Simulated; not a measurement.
# Pd3Zr3Si3, r2SCAN: a self-consistent calculation at fixed positions

Program: an electronic-structure code (development build), plane waves with its own PAW datasets. The cell is a known structure type with other elements put in, at an estimated volume. It was generated, and needn't be a real material.

## Input

Lengths are in Å, energies in eV and positions fractional. Keys for the starting density, mixing and convergence are left out.

```yaml
crystal:
  lattice:
    - [3.352961, 5.807497, 0.0]
    - [-3.352961, 5.807497, 0.0]
    - [0.0, 0.0, 3.683852]
  atoms:
    - { symbol: Pd, position: [0.248, 0.752, 0.0] }
    - { symbol: Pd, position: [0.752, 0.0, 0.0] }
    - { symbol: Pd, position: [0.0, 0.248, 0.0] }
    - { symbol: Zr, position: [0.58, 0.42, 0.5] }
    - { symbol: Zr, position: [0.42, 0.0, 0.5] }
    - { symbol: Zr, position: [0.0, 0.58, 0.5] }
    - { symbol: Si, position: [0.0, 0.0, 0.5] }
    - { symbol: Si, position: [0.3333, 0.3334, 0.0] }
    - { symbol: Si, position: [0.6667, 0.6666, 0.0] }
kpoints:
  mp_grid: { grid: [3, 3, 5], shift: [0.0, 0.0, 0.0] }
magnetization:
  spin_polarized: false
scf:
  occupations: { method: fermi_dirac }
  lower_state_search: "off"
hamiltonian:
  pseudopotentials: { kind: paw }
  xc: r2scan
basis:
  ecutwfc: 500
```

## Result

- Free energy: -35468.2043 eV per cell, -3940.9116 eV per atom (its zero depends on the PAW datasets)
- Energy extrapolated to zero smearing: -35468.1556 eV per cell
- Valence electrons: 102
- k-points at the start of the run: 12
- Spin: not polarised

Electrons near each atom are the smooth valence density's integral over a sphere (radii in Å: Pd 1.40, Zr 1.40, Si 1.40). The spheres may overlap, only waves up to 11 Å⁻¹ are summed, and the values aren't ionic charges.

| Atom | Electrons |
|---|---|
| Pd 1 | 17.62 |
| Pd 2 | 17.62 |
| Pd 3 | 17.62 |
| Zr 4 | 10.08 |
| Zr 5 | 10.08 |
| Zr 6 | 10.08 |
| Si 7 | 3.85 |
| Si 8 | 3.80 |
| Si 9 | 3.80 |

Long-wave Fourier components of the smooth valence density, as the integral over the cell of the density times exp(-iG·r), in electrons:

| h k l | d, Å | Re | Im |
|---|---|---|---|
| 0 1 0 | 5.808 | 8.98 | 0.00 |
| 1 0 0 | 5.808 | 8.98 | 0.00 |
| 1 1 0 | 5.808 | 8.98 | 0.00 |
| 0 0 1 | 3.684 | 20.1 | 0.00 |
| 1 2 0 | 3.353 | -16.0 | 12.9 |
| 1 -1 0 | 3.353 | -16.0 | 12.9 |
| 2 1 0 | 3.353 | -16.0 | -12.9 |
| 0 1 1 | 3.111 | 14.5 | 0.00 |
| 0 1 -1 | 3.111 | 14.5 | 0.00 |
| 1 0 1 | 3.111 | 14.5 | 0.00 |
| 1 0 -1 | 3.111 | 14.5 | 0.00 |
| 1 1 1 | 3.111 | 14.5 | 0.00 |
| 1 1 -1 | 3.111 | 14.5 | 0.00 |
| 0 2 0 | 2.904 | 0.26 | 0.00 |

This state isn't known to be the ground state.
